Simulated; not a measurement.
# PtCoF6, r2SCAN +U: a self-consistent calculation at fixed positions

Program: an electronic-structure code (development build), plane waves with its own PAW datasets. The cell matches entry 1536613 of the Crystallography Open Database, at 1.011 times its volume per atom.

## Input

Lengths are in Å, energies in eV and positions fractional. Keys for the starting density, mixing and convergence are left out.

```yaml
crystal:
  lattice:
    - [2.50895892, 1.44855245, 4.61982635]
    - [-2.50895892, 1.44855245, 4.61982635]
    - [0.0, -2.89709487, 4.61982635]
  atoms:
    - { symbol: Pt, position: [0.0, 0.0, 0.0] }
    - { symbol: Co, position: [0.5, 0.5, 0.5] }
    - { symbol: F, position: [0.236, 0.64, 0.875] }
    - { symbol: F, position: [0.875, 0.236, 0.64] }
    - { symbol: F, position: [0.64, 0.875, 0.236] }
    - { symbol: F, position: [0.764, 0.36, 0.125] }
    - { symbol: F, position: [0.125, 0.764, 0.36] }
    - { symbol: F, position: [0.36, 0.125, 0.764] }
kpoints:
  mp_grid: { grid: [4, 4, 4], shift: [0.0, 0.0, 0.0] }
magnetization:
  spin_polarized: true
scf:
  occupations: { method: gaussian, width: 0.0172 }
hamiltonian:
  pseudopotentials: { kind: paw }
  xc: r2scan
  hubbard:
    projectors: all-electron-ortho-atomic
    sites: [{ species: Co, l: d, u_eff: 6.65 }]
basis:
  ecutwfc: 500
```

## Result

- Free energy: -22523.0788 eV per cell, -2815.3848 eV per atom (its zero depends on the PAW datasets)
- Energy extrapolated to zero smearing: -22523.0788 eV per cell
- Valence electrons: 77
- k-points at the start of the run: 14
- Spin: collinear
- Total spin moment of the cell: about 3.0 μB

Electrons near each atom are the smooth valence density's integral over a sphere (radii in Å: Pt 1.40, Co 1.39, F 0.96). The spheres may overlap, only waves up to 11 Å⁻¹ are summed, and the values aren't ionic charges. The spin moments are the program's own, from other spheres that don't overlap.

| Atom | Electrons | Spin moment, μB |
|---|---|---|
| Pt 1 | 17.95 | 0.02 |
| Co 2 | 16.50 | 2.66 |
| F 3 | 6.80 | 0.01 |
| F 4 | 6.80 | 0.01 |
| F 5 | 6.80 | 0.01 |
| F 6 | 6.80 | 0.01 |
| F 7 | 6.80 | 0.01 |
| F 8 | 6.80 | 0.01 |

Eigenvalues of the Hubbard occupation matrices (spin up; spin down):

- Co 2 3d: 0.99 0.99 1.00 1.00 1.00; 0.02 0.06 0.06 1.00 1.00

Long-wave Fourier components of the smooth valence density, as its integral over the cell times exp(-iG·r), in electrons:

| h k l | d, Å | Re | Im |
|---|---|---|---|
| 1 1 1 | 4.620 | -0.27 | 0.00 |
| 0 0 1 | 4.147 | 1.16 | 0.00 |
| 0 1 0 | 4.147 | 1.16 | 0.00 |
| 1 0 0 | 4.147 | 1.16 | 0.00 |
| 0 1 1 | 3.682 | 31.4 | 0.00 |
| 1 0 1 | 3.682 | 31.4 | 0.00 |
| 1 1 0 | 3.682 | 31.4 | 0.00 |
| 1 1 2 | 2.709 | 16.4 | 0.00 |
| 1 2 1 | 2.709 | 16.4 | 0.00 |
| 2 1 1 | 2.709 | 16.4 | 0.00 |
| 0 1 -1 | 2.509 | 6.67 | 0.00 |
| 1 0 -1 | 2.509 | 6.67 | 0.00 |
| 1 -1 0 | 2.509 | 6.67 | 0.00 |
| 1 2 2 | 2.337 | -4.07 | 0.00 |

This state isn't known to be the ground state.
